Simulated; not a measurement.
# YRbO2, r2SCAN: a self-consistent calculation at fixed positions

Program: an electronic-structure code (development build), plane waves with its own PAW datasets. The cell is a known structure type with other elements put in, then strained and with its atoms displaced. It was generated, and needn't be a real material.

## Input

Lengths are in Å, energies in eV and positions fractional. Keys for the starting density, mixing and convergence are left out.

```yaml
crystal:
  lattice:
    - [3.562999, 0.012143, -0.006056]
    - [-1.770983, 3.075053, 0.002403]
    - [-1.789031, 1.019655, 6.489821]
  atoms:
    - { symbol: "Y", position: [0.497693, 0.483346, 0.52779] }
    - { symbol: Rb, position: [0.018658, 0.028098, 0.990238] }
    - { symbol: O, position: [0.236392, 0.765092, 0.66483] }
    - { symbol: O, position: [0.834123, 0.189049, 0.367957] }
kpoints:
  mp_grid: { grid: [6, 6, 3], shift: [0.0, 0.5, 0.5] }
magnetization:
  spin_polarized: false
scf:
  occupations: { method: fermi_dirac, width: 0.0267 }
  lower_state_search: "off"
hamiltonian:
  pseudopotentials: { kind: paw }
  xc: r2scan
basis:
  ecutwfc: 500
```

## Result

- Free energy: -8280.8898 eV per cell, -2070.2225 eV per atom (its zero depends on the PAW datasets)
- Energy extrapolated to zero smearing: -8280.8898 eV per cell
- Valence electrons: 32
- k-points at the start of the run: 54
- Spin: not polarised

Electrons near each atom are the smooth valence density's integral over a sphere (radii in Å: Y 1.40, Rb 1.40, O 0.95). The spheres may overlap, only waves up to 11 Å⁻¹ are summed, and the values aren't ionic charges.

| Atom | Electrons |
|---|---|
| Y 1 | 9.13 |
| Rb 2 | 7.50 |
| O 3 | 5.75 |
| O 4 | 5.70 |

Long-wave Fourier components of the smooth valence density, as the integral over the cell of the density times exp(-iG·r), in electrons:

| h k l | d, Å | Re | Im |
|---|---|---|---|
| 0 0 1 | 6.487 | -8.56 | 2.68 |
| 0 0 2 | 3.244 | 7.06 | -0.83 |
| 1 0 0 | 3.054 | 1.66 | -1.21 |
| 0 1 0 | 3.043 | 1.08 | -0.97 |
| 1 -1 -1 | 3.039 | -0.22 | -0.67 |
| 1 0 -1 | 2.951 | 0.48 | 1.28 |
| 0 1 1 | 2.937 | 0.74 | -1.17 |
| 1 -1 0 | 2.930 | 1.86 | 2.57 |
| 1 0 1 | 2.607 | 12.5 | -2.49 |
| 0 1 -1 | 2.603 | 12.8 | 1.75 |
| 1 -1 -2 | 2.603 | 13.9 | -0.07 |
| 1 0 -2 | 2.425 | 5.41 | -2.24 |
| 0 1 2 | 2.415 | 5.59 | 0.40 |
| 1 -1 1 | 2.410 | 5.31 | -1.80 |

This state isn't known to be the ground state.
